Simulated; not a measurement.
# Mg2S6P2, r2SCAN: a self-consistent calculation at fixed positions

Program: an electronic-structure code (development build), plane waves with its own PAW datasets. The cell is a known structure type with other elements put in, then strained and with its atoms displaced. It was generated, and needn't be a real material.

## Input

Lengths are in Å, energies in eV and positions fractional. Keys for the starting density, mixing and convergence are left out.

```yaml
crystal:
  lattice:
    - [6.299534, -0.150276, -0.076189]
    - [-3.27991, 5.522597, 0.018264]
    - [0.006679, -3.655705, 6.473542]
  atoms:
    - { symbol: Mg, position: [0.160809, 0.290103, 0.46414] }
    - { symbol: Mg, position: [0.807614, 0.685503, 0.489029] }
    - { symbol: S, position: [0.355824, 0.124421, 0.249556] }
    - { symbol: S, position: [0.061802, 0.49597, 0.242091] }
    - { symbol: S, position: [0.780484, 0.811385, 0.244002] }
    - { symbol: S, position: [0.559583, 0.817369, 0.766995] }
    - { symbol: S, position: [0.905078, 0.470296, 0.753989] }
    - { symbol: S, position: [0.219482, 0.146095, 0.754523] }
    - { symbol: P, position: [0.489176, 0.969927, 0.397493] }
    - { symbol: P, position: [0.533855, 0.054307, 0.643164] }
kpoints:
  mp_grid: { grid: [4, 4, 3], shift: [0.0, 0.0, 0.0] }
magnetization:
  spin_polarized: false
scf:
  occupations: { method: tetrahedron }
  lower_state_search: "off"
hamiltonian:
  pseudopotentials: { kind: paw }
  xc: r2scan
basis:
  ecutwfc: 500
```

## Result

- Free energy: -10806.2045 eV per cell, -1080.6205 eV per atom (its zero depends on the PAW datasets)
- Valence electrons: 66
- k-points at the start of the run: 26
- Spin: not polarised

Electrons near each atom are the smooth valence density's integral over a sphere (radii in Å: Mg 1.40, S 1.32, P 1.39). The spheres may overlap, only waves up to 11 Å⁻¹ are summed, and the values aren't ionic charges.

| Atom | Electrons |
|---|---|
| Mg 1 | 9.09 |
| Mg 2 | 8.98 |
| S 3 | 5.34 |
| S 4 | 5.13 |
| S 5 | 5.20 |
| S 6 | 5.28 |
| S 7 | 5.21 |
| S 8 | 5.17 |
| P 9 | 5.35 |
| P 10 | 5.62 |

Long-wave Fourier components of the smooth valence density, as the integral over the cell of the density times exp(-iG·r), in electrons:

| h k l | d, Å | Re | Im |
|---|---|---|---|
| 0 0 1 | 6.459 | -21.8 | -1.95 |
| 1 -1 0 | 5.374 | 5.75 | -0.86 |
| 0 1 -1 | 5.251 | -0.61 | -0.16 |
| 1 0 0 | 5.114 | 3.65 | 0.10 |
| 1 -1 1 | 4.789 | -7.93 | -3.04 |
| 0 1 0 | 4.729 | 1.21 | -0.36 |
| 1 0 -1 | 4.726 | -0.74 | 2.56 |
| 1 -1 -1 | 3.686 | -6.74 | 3.11 |
| 0 1 -2 | 3.633 | -5.59 | 0.91 |
| 1 0 1 | 3.543 | -5.34 | -3.66 |
| 0 0 2 | 3.229 | -3.21 | 4.56 |
| 1 -2 1 | 3.211 | 8.90 | 2.61 |
| 1 0 -2 | 3.174 | 1.84 | 0.26 |
| 1 -1 2 | 3.154 | 6.74 | 3.70 |

This state isn't known to be the ground state.
